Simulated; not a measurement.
# O3TiLa, r2SCAN +U: a self-consistent calculation at fixed positions

Program: an electronic-structure code (development build), plane waves with its own PAW datasets. The cell is strained, with displaced atoms. It was generated, and needn't be a real material.

## Input

Lengths are in Å, energies in eV and positions fractional. Keys for the starting density, mixing and convergence are left out.

```yaml
crystal:
  lattice:
    - [3.915111, 0.002321, 0.000475]
    - [0.002321, 3.917041, -0.000236]
    - [0.000475, -0.000236, 3.92809]
  atoms:
    - { symbol: O, position: [0.546471, 0.485221, 0.968528] }
    - { symbol: O, position: [0.035003, 0.529689, 0.470736] }
    - { symbol: O, position: [0.479113, 0.004978, 0.49112] }
    - { symbol: Ti, position: [0.506517, 0.520145, 0.471205] }
    - { symbol: La, position: [0.996118, 0.996753, 0.970714] }
kpoints:
  mp_grid: { grid: [5, 5, 5], shift: [0.5, 0.5, 0.5] }
magnetization:
  spin_polarized: true
scf:
  occupations: { method: gaussian, width: 0.0236 }
hamiltonian:
  pseudopotentials: { kind: paw }
  xc: r2scan
  hubbard:
    projectors: all-electron-ortho-atomic
    sites: [{ species: Ti, l: d, u: 7.79, j: 0.99 }]
    double_counting: amf
basis:
  ecutwfc: 500
```

## Result

- Free energy: -10485.4175 eV per cell, -2097.0835 eV per atom (its zero depends on the PAW datasets)
- Energy extrapolated to zero smearing: -10485.4175 eV per cell
- Valence electrons: 41
- k-points at the start of the run: 63
- Spin: collinear
- Total spin moment of the cell: about 1.0 μB

Electrons near each atom are the smooth valence density's integral over a sphere (radii in Å: O 0.95, Ti 1.40, La 1.40). The spheres may overlap, only waves up to 11 Å⁻¹ are summed, and the values aren't ionic charges. The spin moments are the program's own, from other spheres that don't overlap.

| Atom | Electrons | Spin moment, μB |
|---|---|---|
| O 1 | 5.80 | 0.07 |
| O 2 | 5.82 | 0.04 |
| O 3 | 5.81 | 0.06 |
| Ti 4 | 12.26 | 0.56 |
| La 5 | 8.07 | 0.01 |

Eigenvalues of the Hubbard occupation matrices (spin up; spin down):

- Ti 4 3d: 0.10 0.11 0.20 0.24 0.98; 0.08 0.12 0.13 0.24 0.27

Long-wave Fourier components of the smooth valence density, as its integral over the cell times exp(-iG·r), in electrons:

| h k l | d, Å | Re | Im |
|---|---|---|---|
| 0 0 1 | 3.928 | -8.04 | -0.71 |
| 0 1 0 | 3.917 | -7.95 | 1.54 |
| 1 0 0 | 3.915 | -8.03 | 0.19 |
| 0 1 -1 | 2.774 | 5.34 | -3.40 |
| 0 1 1 | 2.773 | 6.07 | -0.30 |
| 1 0 1 | 2.773 | 5.79 | 3.07 |
| 1 0 -1 | 2.773 | 6.62 | 2.04 |
| 1 1 0 | 2.771 | 6.08 | -0.55 |
| 1 -1 0 | 2.767 | 5.80 | -1.60 |
| 1 1 1 | 2.264 | 7.15 | 0.17 |
| 1 1 -1 | 2.264 | 6.76 | -1.62 |
| 1 -1 1 | 2.263 | 7.21 | -0.48 |
| 1 -1 -1 | 2.262 | 6.52 | -2.22 |
| 0 0 2 | 1.964 | 14.1 | 4.67 |

This state isn't known to be the ground state.
